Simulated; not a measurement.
# Sb2Mn2, a composed functional: a self-consistent calculation at fixed positions

Program: an electronic-structure code (development build), plane waves with its own PAW datasets. The cell matches entry 1539189 of the Crystallography Open Database, at 1.010 times its volume per atom.

## Input

Lengths are in Å, energies in eV and positions fractional. Keys for the starting density, mixing and convergence are left out.

```yaml
crystal:
  lattice:
    - [2.071595, 3.588103, 0.0]
    - [-2.071595, 3.588103, 0.0]
    - [0.0, 0.0, 5.818523]
  atoms:
    - { symbol: Sb, position: [0.3333, 0.3334, 0.25] }
    - { symbol: Sb, position: [0.6666, 0.6667, 0.75] }
    - { symbol: Mn, position: [0.0, 0.0, 0.0] }
    - { symbol: Mn, position: [0.0, 0.0, 0.5] }
kpoints:
  mp_grid: { grid: [3, 3, 2], shift: [0, 0, 0] }
magnetization:
  spin_polarized: false
scf:
  occupations: { method: fermi_dirac, width: 0.0537 }
hamiltonian:
  pseudopotentials: { kind: paw }
  xc:
    exchange: pbe
    correlation: pbe
    exx: { coeff: 0.161, omega: 0.224 }
basis:
  ecutwfc: 420
```

## Result

The hybrid ran on the mesh above. Its free energy and density were then corrected to a 5×5×3 mesh, by adding the change that a PBE run showed between the two meshes.

- Free energy: -20766.2228 eV per cell, -5191.5557 eV per atom (its zero depends on the PAW datasets)
- Valence electrons: 60
- k-points at the start of the run: 8
- Spin: not polarised

Electrons near each atom are the smooth valence density's integral over a sphere (radii in Å: Sb 1.40, Mn 1.40). The spheres may overlap, only waves up to 11 Å⁻¹ are summed, and the values aren't ionic charges.

| Atom | Electrons |
|---|---|
| Sb 1 | 13.09 |
| Sb 2 | 13.09 |
| Mn 3 | 14.30 |
| Mn 4 | 14.30 |

Long-wave Fourier components of the smooth valence density, as its integral over the cell times exp(-iG·r), in electrons:

| h k l | d, Å | Re | Im |
|---|---|---|---|
| 0 1 0 | 3.588 | 12.8 | 0.00 |
| 1 0 0 | 3.588 | 12.8 | 0.00 |
| 1 1 0 | 3.588 | 12.8 | 0.00 |
| 0 1 1 | 3.054 | -15.5 | 0.00 |
| 0 1 -1 | 3.054 | 15.5 | 0.00 |
| 1 0 1 | 3.054 | -15.5 | 0.00 |
| 1 0 -1 | 3.054 | 15.5 | 0.00 |
| 1 1 1 | 3.054 | 15.5 | 0.00 |
| 1 1 -1 | 3.054 | -15.5 | 0.00 |
| 0 0 2 | 2.909 | 3.08 | 0.00 |
| 0 1 2 | 2.260 | 23.5 | 0.00 |
| 0 1 -2 | 2.260 | 23.5 | 0.00 |
| 1 0 2 | 2.260 | 23.5 | 0.00 |
| 1 0 -2 | 2.260 | 23.5 | 0.00 |

This state isn't known to be the ground state.
